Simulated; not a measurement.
# Ge2Ca2Ru2, r2SCAN: a self-consistent calculation at fixed positions

Program: an electronic-structure code (development build), plane waves with its own PAW datasets. The cell is a known structure type with other elements put in, at an estimated volume. It was generated, and needn't be a real material.

## Input

Lengths are in Å, energies in eV and positions fractional. Keys for the starting density, mixing and convergence are left out.

```yaml
crystal:
  lattice:
    - [4.116188, 0.0, 0.0]
    - [-2.058094, 3.564728, 0.0]
    - [0.0, 0.0, 8.916715]
  atoms:
    - { symbol: Ge, position: [0.3333, 0.6667, 0.25] }
    - { symbol: Ge, position: [0.6666, 0.3333, 0.75] }
    - { symbol: Ca, position: [0.0, 0.0, 0.0] }
    - { symbol: Ca, position: [0.0, 0.0, 0.5] }
    - { symbol: Ru, position: [0.3333, 0.6667, 0.75] }
    - { symbol: Ru, position: [0.6666, 0.3333, 0.25] }
kpoints:
  mp_grid: { grid: [5, 5, 2], shift: [0.0, 0.0, 0.5] }
magnetization:
  spin_polarized: false
scf:
  occupations: { method: fermi_dirac }
  lower_state_search: "off"
hamiltonian:
  pseudopotentials: { kind: paw }
  xc: r2scan
basis:
  ecutwfc: 500
```

## Result

- Free energy: -24032.6061 eV per cell, -4005.4343 eV per atom (its zero depends on the PAW datasets)
- Energy extrapolated to zero smearing: -24032.5356 eV per cell
- Valence electrons: 80
- k-points at the start of the run: 9
- Spin: not polarised

Electrons near each atom are the smooth valence density's integral over a sphere (radii in Å: Ge 1.40, Ca 1.40, Ru 1.40). The spheres may overlap, only waves up to 11 Å⁻¹ are summed, and the values aren't ionic charges.

| Atom | Electrons |
|---|---|
| Ge 1 | 13.38 |
| Ge 2 | 13.38 |
| Ca 3 | 8.43 |
| Ca 4 | 8.43 |
| Ru 5 | 15.27 |
| Ru 6 | 15.27 |

Long-wave Fourier components of the smooth valence density, as its integral over the cell times exp(-iG·r), in electrons:

| h k l | d, Å | Re | Im |
|---|---|---|---|
| 0 0 2 | 4.458 | -34.0 | 0.00 |
| 0 1 0 | 3.565 | -9.03 | 0.00 |
| 1 0 0 | 3.565 | -9.04 | -0.01 |
| 1 -1 0 | 3.565 | -9.04 | -0.01 |
| 0 1 1 | 3.310 | -0.62 | 0.00 |
| 0 1 -1 | 3.310 | 0.62 | 0.00 |
| 1 0 1 | 3.310 | 0.62 | 0.00 |
| 1 0 -1 | 3.310 | -0.62 | 0.00 |
| 1 -1 1 | 3.310 | -0.62 | 0.00 |
| 1 -1 -1 | 3.310 | 0.62 | 0.00 |
| 0 1 2 | 2.784 | 28.7 | 0.00 |
| 0 1 -2 | 2.784 | 28.7 | 0.00 |
| 1 0 2 | 2.784 | 28.7 | 0.01 |
| 1 0 -2 | 2.784 | 28.7 | 0.01 |

This state isn't known to be the ground state.
